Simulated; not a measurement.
# In2Tl2SSe3, LDA: a self-consistent calculation at fixed positions

Program: an electronic-structure code (development build), plane waves with its own PAW datasets. The cell is a crystal's, with a point defect. It was generated, and needn't be a real material.

## Input

Lengths are in Å, energies in eV and positions fractional. Keys for the starting density, mixing and convergence are left out.

```yaml
crystal:
  lattice:
    - [-4.108181, 4.016662, 3.26686]
    - [4.224617, -4.205111, 3.626424]
    - [4.212902, 4.309832, -3.489106]
  atoms:
    - { symbol: In, position: [0.704288, 0.214877, 0.471635] }
    - { symbol: In, position: [0.248198, 0.767649, 0.45989] }
    - { symbol: Tl, position: [0.26032, 0.279581, 0.986799] }
    - { symbol: Tl, position: [0.779824, 0.758208, 0.989323] }
    - { symbol: S, position: [0.663181, 0.15546, 0.861149] }
    - { symbol: Se, position: [0.20327, 0.329535, 0.521273] }
    - { symbol: Se, position: [0.304348, 0.77096, 0.136268] }
    - { symbol: Se, position: [0.828291, 0.621262, 0.488814] }
kpoints:
  mp_grid: { grid: [4, 4, 3], shift: [0.0, 0.0, 0.0] }
magnetization:
  spin_polarized: false
scf:
  occupations: { method: fermi_dirac, width: 0.1165 }
  lower_state_search: "off"
hamiltonian:
  pseudopotentials: { kind: paw }
  xc: lda
basis:
  ecutwfc: 420
```

## Result

- Free energy: -50228.5584 eV per cell, -6278.5698 eV per atom (its zero depends on the PAW datasets)
- Energy extrapolated to zero smearing: -50228.5553 eV per cell
- Valence electrons: 106
- k-points at the start of the run: 26
- Spin: not polarised

Electrons near each atom are the smooth valence density's integral over a sphere (radii in Å: In 1.40, Tl 1.40, S 1.32, Se 1.40). The spheres may overlap, only waves up to 11 Å⁻¹ are summed, and the values aren't ionic charges.

| Atom | Electrons |
|---|---|
| In 1 | 11.40 |
| In 2 | 11.51 |
| Tl 3 | 11.14 |
| Tl 4 | 11.12 |
| S 5 | 5.03 |
| Se 6 | 14.80 |
| Se 7 | 15.02 |
| Se 8 | 15.00 |

Long-wave Fourier components of the smooth valence density, as its integral over the cell times exp(-iG·r), in electrons:

| h k l | d, Å | Re | Im |
|---|---|---|---|
| 0 0 1 | 6.000 | -15.9 | -9.16 |
| 1 -1 0 | 5.844 | -5.43 | -2.53 |
| 0 1 -1 | 5.450 | -1.82 | 9.66 |
| 0 1 0 | 5.423 | -10.3 | 7.64 |
| 1 0 -1 | 5.245 | -0.19 | -7.20 |
| 1 0 0 | 5.165 | 1.96 | -10.8 |
| 1 -1 -1 | 4.216 | 13.8 | -6.09 |
| 1 -1 1 | 4.158 | 12.4 | 19.4 |
| 1 1 -1 | 3.441 | 6.79 | 12.4 |
| 0 1 -2 | 3.354 | -22.0 | -4.72 |
| 1 -2 0 | 3.351 | -28.2 | 17.9 |
| 1 -2 1 | 3.342 | 31.7 | -5.64 |
| 0 1 1 | 3.336 | 25.7 | 7.48 |
| 1 0 -2 | 3.319 | 24.7 | -0.81 |

This state isn't known to be the ground state.
